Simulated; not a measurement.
# FeCl2, PBE: a self-consistent calculation at fixed positions

Program: an electronic-structure code (development build), plane waves with its own PAW datasets. The cell is a known structure type with other elements put in, then strained and with its atoms displaced. It was generated, and needn't be a real material.

## Input

Lengths are in Å, energies in eV and positions fractional. Keys for the starting density, mixing and convergence are left out.

```yaml
crystal:
  lattice:
    - [3.653071, -0.030309, -0.014817]
    - [-1.852784, 3.217732, -0.00068]
    - [-0.024434, -0.015402, 6.162717]
  atoms:
    - { symbol: Fe, position: [0.015261, 0.998058, 0.005043] }
    - { symbol: Cl, position: [0.666794, 0.346956, 0.235602] }
    - { symbol: Cl, position: [0.35534, 0.669545, 0.759826] }
kpoints:
  mp_grid: { grid: [6, 6, 3], shift: [0.0, 0.5, 0.5] }
magnetization:
  spin_polarized: false
scf:
  occupations: { method: fermi_dirac }
  lower_state_search: "off"
hamiltonian:
  pseudopotentials: { kind: paw }
  xc: pbe
basis:
  ecutwfc: 420
```

## Result

- Free energy: -6639.8048 eV per cell, -2213.2683 eV per atom (its zero depends on the PAW datasets)
- Energy extrapolated to zero smearing: -6639.7426 eV per cell
- Valence electrons: 30
- k-points at the start of the run: 54
- Spin: not polarised

Electrons near each atom are the smooth valence density's integral over a sphere (radii in Å: Fe 1.40, Cl 1.28). The spheres may overlap, only waves up to 11 Å⁻¹ are summed, and the values aren't ionic charges.

| Atom | Electrons |
|---|---|
| Fe 1 | 15.07 |
| Cl 2 | 6.13 |
| Cl 3 | 6.12 |

Long-wave Fourier components of the smooth valence density, as the integral over the cell of the density times exp(-iG·r), in electrons:

| h k l | d, Å | Re | Im |
|---|---|---|---|
| 0 0 1 | 6.162 | 15.4 | -0.43 |
| 0 1 0 | 3.202 | 7.77 | 0.36 |
| 1 -1 0 | 3.196 | 8.60 | -1.22 |
| 1 0 0 | 3.151 | 7.47 | -0.83 |
| 0 0 2 | 3.081 | 4.45 | -0.95 |
| 0 1 -1 | 2.848 | 16.1 | 0.16 |
| 1 -1 -1 | 2.842 | 16.6 | -1.02 |
| 0 1 1 | 2.836 | 5.35 | 0.00 |
| 1 -1 1 | 2.832 | 4.90 | -1.53 |
| 1 0 -1 | 2.816 | 5.47 | -0.24 |
| 1 0 1 | 2.795 | 15.6 | -1.66 |
| 0 1 -2 | 2.226 | 11.7 | 0.51 |
| 1 -1 -2 | 2.223 | 11.4 | -0.51 |
| 0 1 2 | 2.215 | 10.7 | -0.51 |

This state isn't known to be the ground state. Spin polarisation was switched off, and a magnetic state may lie much lower.
